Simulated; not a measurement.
# Cs2Gd2Mn2Se6, LDA +U: a self-consistent calculation at fixed positions

Program: an electronic-structure code (development build), plane waves with its own PAW datasets. The cell matches entry 4327364 of the Crystallography Open Database, at 0.986 times its volume per atom.

## Input

Lengths are in Å, energies in eV and positions fractional. Keys for the starting density, mixing and convergence are left out.

```yaml
crystal:
  lattice:
    - [2.10807254, 7.84448856, 0.0]
    - [2.10807254, -7.84448856, 0.0]
    - [0.0, 0.0, -11.08710279]
  atoms:
    - { symbol: Cs, position: [0.73992, 0.26008, 0.75] }
    - { symbol: Cs, position: [0.26008, 0.73992, 0.25] }
    - { symbol: Gd, position: [0.0, 0.0, 0.0], spin: 7.0 }
    - { symbol: Gd, position: [0.0, 0.0, 0.5], spin: -7.0 }
    - { symbol: Mn, position: [0.45994, 0.54006, 0.75], spin: 4.5 }
    - { symbol: Mn, position: [0.54006, 0.45994, 0.25], spin: -4.5 }
    - { symbol: Se, position: [0.38003, 0.61997, 0.94435] }
    - { symbol: Se, position: [0.61997, 0.38003, 0.44435] }
    - { symbol: Se, position: [0.61997, 0.38003, 0.05565] }
    - { symbol: Se, position: [0.38003, 0.61997, 0.55565] }
    - { symbol: Se, position: [0.0541, 0.9459, 0.75] }
    - { symbol: Se, position: [0.9459, 0.0541, 0.25] }
kpoints:
  mp_grid: { grid: [5, 5, 2], shift: [0.5, 0.5, 0.5] }
magnetization:
  spin_polarized: true
scf:
  occupations: { method: fermi_dirac }
  lower_state_search: "off"
hamiltonian:
  pseudopotentials: { kind: paw }
  xc: lda
  hubbard:
    projectors: all-electron-ortho-atomic
    sites:
      - { species: Gd, l: f, u_eff: 2.53 }
      - { species: Mn, l: d, u_eff: 2.94 }
basis:
  ecutwfc: 420
```

## Result

- Free energy: -69258.3727 eV per cell, -5771.5311 eV per atom (its zero depends on the PAW datasets)
- Energy extrapolated to zero smearing: -69258.3725 eV per cell
- Valence electrons: 180
- k-points at the start of the run: 15
- Spin: collinear
- Total spin moment of the cell: about 0.0 μB

Electrons near each atom are the smooth valence density's integral over a sphere (radii in Å: Cs 1.40, Gd 1.40, Mn 1.40, Se 1.40). The spheres may overlap, only waves up to 11 Å⁻¹ are summed, and the values aren't ionic charges. The spin moments are the program's own, from other spheres that don't overlap.

| Atom | Electrons | Spin moment, μB |
|---|---|---|
| Cs 1 | 6.69 | 0.00 |
| Cs 2 | 6.69 | 0.00 |
| Gd 3 | 15.65 | 6.96 |
| Gd 4 | 15.65 | -6.96 |
| Mn 5 | 14.15 | 4.19 |
| Mn 6 | 14.15 | -4.19 |
| Se 7 | 15.08 | 0.00 |
| Se 8 | 15.08 | 0.00 |
| Se 9 | 15.08 | -0.03 |
| Se 10 | 15.08 | 0.03 |
| Se 11 | 15.15 | 0.03 |
| Se 12 | 15.15 | -0.03 |

Long-wave Fourier components of the smooth valence density, as its integral over the cell times exp(-iG·r), in electrons:

| h k l | d, Å | Re | Im |
|---|---|---|---|
| 1 -1 0 | 7.845 | 69.3 | 0.00 |
| 1 -1 1 | 6.404 | -13.0 | 0.00 |
| 1 -1 -1 | 6.404 | 13.0 | 0.00 |
| 0 0 2 | 5.544 | 6.01 | -0.01 |
| 1 -1 2 | 4.527 | -2.27 | -0.01 |
| 1 -1 -2 | 4.527 | -2.27 | 0.01 |
| 0 1 0 | 4.072 | -11.4 | 0.00 |
| 1 0 0 | 4.072 | -11.4 | 0.00 |
| 2 -2 0 | 3.922 | 1.53 | 0.00 |
| 0 1 1 | 3.822 | -17.0 | 0.00 |
| 0 1 -1 | 3.822 | 17.0 | 0.00 |
| 1 0 1 | 3.822 | 17.0 | 0.00 |
| 1 0 -1 | 3.822 | -17.0 | 0.00 |
| 2 -2 1 | 3.698 | 0.43 | 0.00 |

This state isn't known to be the ground state.
